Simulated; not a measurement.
# Li2Sm2N4, r2SCAN: a self-consistent calculation at fixed positions

Program: an electronic-structure code (development build), plane waves with its own PAW datasets. The cell is a known structure type with other elements put in, at an estimated volume. It was generated, and needn't be a real material.

## Input

Lengths are in Å, energies in eV and positions fractional. Keys for the starting density, mixing and convergence are left out.

```yaml
crystal:
  lattice:
    - [0.0, 4.57600557, 0.0]
    - [4.57600557, 0.0, 0.0]
    - [2.28800278, 2.28800278, -5.75484138]
  atoms:
    - { symbol: Li, position: [0.625, 0.375, 0.25] }
    - { symbol: Li, position: [0.375, 0.625, 0.75] }
    - { symbol: Sm, position: [0.875, 0.125, 0.75], spin: 5.0 }
    - { symbol: Sm, position: [0.125, 0.875, 0.25], spin: 5.0 }
    - { symbol: "N", position: [0.33425, 0.08425, 0.8315] }
    - { symbol: "N", position: [0.08425, 0.33425, 0.3315] }
    - { symbol: "N", position: [0.66575, 0.91575, 0.1685] }
    - { symbol: "N", position: [0.91575, 0.66575, 0.6685] }
kpoints:
  mp_grid: { grid: [4, 4, 3], shift: [0.0, 0.0, 0.5] }
magnetization:
  spin_polarized: true
scf:
  occupations: { method: fermi_dirac }
hamiltonian:
  pseudopotentials: { kind: paw }
  xc: r2scan
basis:
  ecutwfc: 500
```

## Result

- Free energy: -18468.8419 eV per cell, -2308.6052 eV per atom (its zero depends on the PAW datasets)
- Energy extrapolated to zero smearing: -18468.7602 eV per cell
- Valence electrons: 58
- k-points at the start of the run: 17
- Spin: collinear
- Total spin moment of the cell: about 6.1 μB

Electrons near each atom are the smooth valence density's integral over a sphere (radii in Å: Li 1.40, Sm 1.40, N 1.02). The spheres may overlap, only waves up to 11 Å⁻¹ are summed, and the values aren't ionic charges. The spin moments are the program's own, from other spheres that don't overlap.

| Atom | Electrons | Spin moment, μB |
|---|---|---|
| Li 1 | 2.67 | 0.00 |
| Li 2 | 2.67 | 0.00 |
| Sm 3 | 13.86 | 4.73 |
| Sm 4 | 13.86 | 4.73 |
| N 5 | 4.67 | -0.85 |
| N 6 | 4.67 | -0.85 |
| N 7 | 4.67 | -0.85 |
| N 8 | 4.67 | -0.85 |

Long-wave Fourier components of the smooth valence density, as its integral over the cell times exp(-iG·r), in electrons:

| h k l | d, Å | Re | Im |
|---|---|---|---|
| 0 1 1 | 4.252 | 16.0 | 0.00 |
| 1 0 1 | 4.252 | -16.0 | 0.00 |
| 0 1 0 | 4.252 | 16.0 | 0.00 |
| 1 0 0 | 4.252 | 16.0 | 0.00 |
| 0 1 -1 | 2.940 | -2.68 | 0.00 |
| 1 0 -1 | 2.940 | 2.68 | 0.00 |
| 0 1 2 | 2.940 | -2.65 | 0.00 |
| 1 0 2 | 2.940 | -2.65 | 0.00 |
| 0 0 2 | 2.877 | -27.2 | 0.00 |
| 1 1 0 | 2.821 | 8.38 | 0.00 |
| 1 1 2 | 2.821 | -8.31 | 0.00 |
| 1 -1 1 | 2.821 | -8.39 | 0.00 |
| 1 -1 -1 | 2.821 | 8.39 | 0.00 |
| 0 2 1 | 2.288 | 25.8 | 0.00 |

This state isn't known to be the ground state. An open f shell has many self-consistent states, and a run often ends in a higher one.
